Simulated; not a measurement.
# Er2Sb2, a composed functional: a self-consistent calculation at fixed positions

Program: an electronic-structure code (development build), plane waves with its own PAW datasets. The cell is strained, with displaced atoms. It was generated, and needn't be a real material.

## Input

Lengths are in Å, energies in eV and positions fractional. Keys for the starting density, mixing and convergence are left out.

```yaml
crystal:
  lattice:
    - [-6.438685, 3.090689, 3.262418]
    - [3.124823, 0.011697, 3.061681]
    - [3.167715, 3.01863, -0.031196]
  atoms:
    - { symbol: Er, position: [0.016102, 0.974216, 0.036902] }
    - { symbol: Er, position: [0.52048, 0.460348, 0.596835] }
    - { symbol: Sb, position: [0.259766, 0.729095, 0.761777] }
    - { symbol: Sb, position: [0.789485, 0.265711, 0.250257] }
kpoints:
  mp_grid: { grid: [3, 5, 5], shift: [0.0, 0.0, 0.5] }
magnetization:
  spin_polarized: false
scf:
  occupations: { method: fermi_dirac, width: 0.0108 }
  lower_state_search: standard
hamiltonian:
  pseudopotentials: { kind: paw }
  xc: { exchange: r2scan, correlation: pbesol }
basis:
  ecutwfc: 500
```

## Result

- Free energy: -37236.6075 eV per cell, -9309.1519 eV per atom (its zero depends on the PAW datasets)
- Energy extrapolated to zero smearing: -37236.5890 eV per cell
- Valence electrons: 74
- k-points at the start of the run: 38
- Spin: not polarised

Electrons near each atom are the smooth valence density's integral over a sphere (radii in Å: Er 1.40, Sb 1.40). The spheres may overlap, only waves up to 11 Å⁻¹ are summed, and the values aren't ionic charges.

| Atom | Electrons |
|---|---|
| Er 1 | 19.93 |
| Er 2 | 19.87 |
| Sb 3 | 13.30 |
| Sb 4 | 13.34 |

Long-wave Fourier components of the smooth valence density, as its integral over the cell times exp(-iG·r), in electrons:

| h k l | d, Å | Re | Im |
|---|---|---|---|
| 1 0 0 | 7.334 | 2.59 | 0.15 |
| 1 -1 -1 | 3.771 | 0.13 | -4.26 |
| 0 1 0 | 3.707 | -2.12 | -1.44 |
| 0 0 1 | 3.668 | 3.25 | 5.51 |
| 2 0 0 | 3.667 | 12.1 | -1.14 |
| 1 0 -1 | 3.601 | 9.90 | 11.9 |
| 0 1 1 | 3.558 | 10.5 | -6.32 |
| 1 -1 0 | 3.538 | 10.2 | -6.58 |
| 2 -1 -1 | 3.181 | 47.7 | -5.76 |
| 1 1 0 | 3.118 | 47.4 | 0.18 |
| 1 0 1 | 3.033 | 42.2 | -18.0 |
| 2 0 -1 | 2.922 | -2.87 | -3.48 |
| 2 -1 0 | 2.838 | -0.29 | 2.18 |
| 1 1 1 | 2.830 | -1.41 | 4.68 |

This state isn't known to be the ground state.
